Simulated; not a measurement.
# Th4Te2N4, PBE: a self-consistent calculation at fixed positions

Program: an electronic-structure code (development build), plane waves with its own PAW datasets. The cell is strained, with displaced atoms. It was generated, and needn't be a real material.

## Input

Lengths are in Å, energies in eV and positions fractional. Keys for the starting density, mixing and convergence are left out.

```yaml
crystal:
  lattice:
    - [0.097281, 8.244272, 0.001551]
    - [4.049715, 0.04864, -0.049535]
    - [2.127911, 2.084156, -6.510819]
  atoms:
    - { symbol: Th, position: [0.175636, 0.349731, 0.314426] }
    - { symbol: Th, position: [0.677945, 0.349538, 0.317273] }
    - { symbol: Th, position: [0.328267, 0.681151, 0.683502] }
    - { symbol: Th, position: [0.82406, 0.65439, 0.678872] }
    - { symbol: Te, position: [0.012533, 0.012095, 0.995884] }
    - { symbol: Te, position: [0.495628, 0.000506, 0.005915] }
    - { symbol: "N", position: [0.128209, 0.766362, 0.499615] }
    - { symbol: "N", position: [0.636236, 0.749205, 0.495873] }
    - { symbol: "N", position: [0.363615, 0.278598, 0.500322] }
    - { symbol: "N", position: [0.880688, 0.262035, 0.485088] }
kpoints:
  mp_grid: { grid: [3, 5, 3], shift: [0.5, 0.0, 0.5] }
magnetization:
  spin_polarized: false
scf:
  occupations: { method: fermi_dirac }
  lower_state_search: "off"
hamiltonian:
  pseudopotentials: { kind: paw }
  xc: pbe
basis:
  ecutwfc: 420
```

## Result

- Free energy: -68448.1596 eV per cell, -6844.8160 eV per atom (its zero depends on the PAW datasets)
- Energy extrapolated to zero smearing: -68448.1595 eV per cell
- Valence electrons: 100
- k-points at the start of the run: 23
- Spin: not polarised

Electrons near each atom are the smooth valence density's integral over a sphere (radii in Å: Th 1.40, Te 1.40, N 1.02). The spheres may overlap, only waves up to 11 Å⁻¹ are summed, and the values aren't ionic charges.

| Atom | Electrons |
|---|---|
| Th 1 | 8.74 |
| Th 2 | 8.69 |
| Th 3 | 8.67 |
| Th 4 | 8.69 |
| Te 5 | 14.20 |
| Te 6 | 14.21 |
| N 7 | 4.96 |
| N 8 | 5.00 |
| N 9 | 4.97 |
| N 10 | 4.99 |

Long-wave Fourier components of the smooth valence density, as its integral over the cell times exp(-iG·r), in electrons:

| h k l | d, Å | Re | Im |
|---|---|---|---|
| 1 0 0 | 7.857 | 0.44 | -1.60 |
| 0 0 1 | 6.485 | -5.92 | -0.89 |
| 1 0 1 | 5.964 | -0.17 | -1.40 |
| 1 0 -1 | 4.392 | -0.89 | -1.65 |
| 2 0 0 | 3.929 | 7.87 | -0.95 |
| 2 0 1 | 3.927 | 12.7 | -1.18 |
| 0 1 1 | 3.891 | 10.6 | -0.44 |
| 0 1 0 | 3.838 | 9.70 | -0.22 |
| 1 1 1 | 3.643 | 0.35 | -0.61 |
| 1 -1 0 | 3.555 | 0.27 | -0.49 |
| 1 0 2 | 3.379 | -0.09 | 0.69 |
| 1 1 0 | 3.351 | 0.02 | -3.00 |
| 1 -1 -1 | 3.349 | -1.36 | -0.56 |
| 0 0 2 | 3.243 | 23.2 | 0.46 |

This state isn't known to be the ground state.
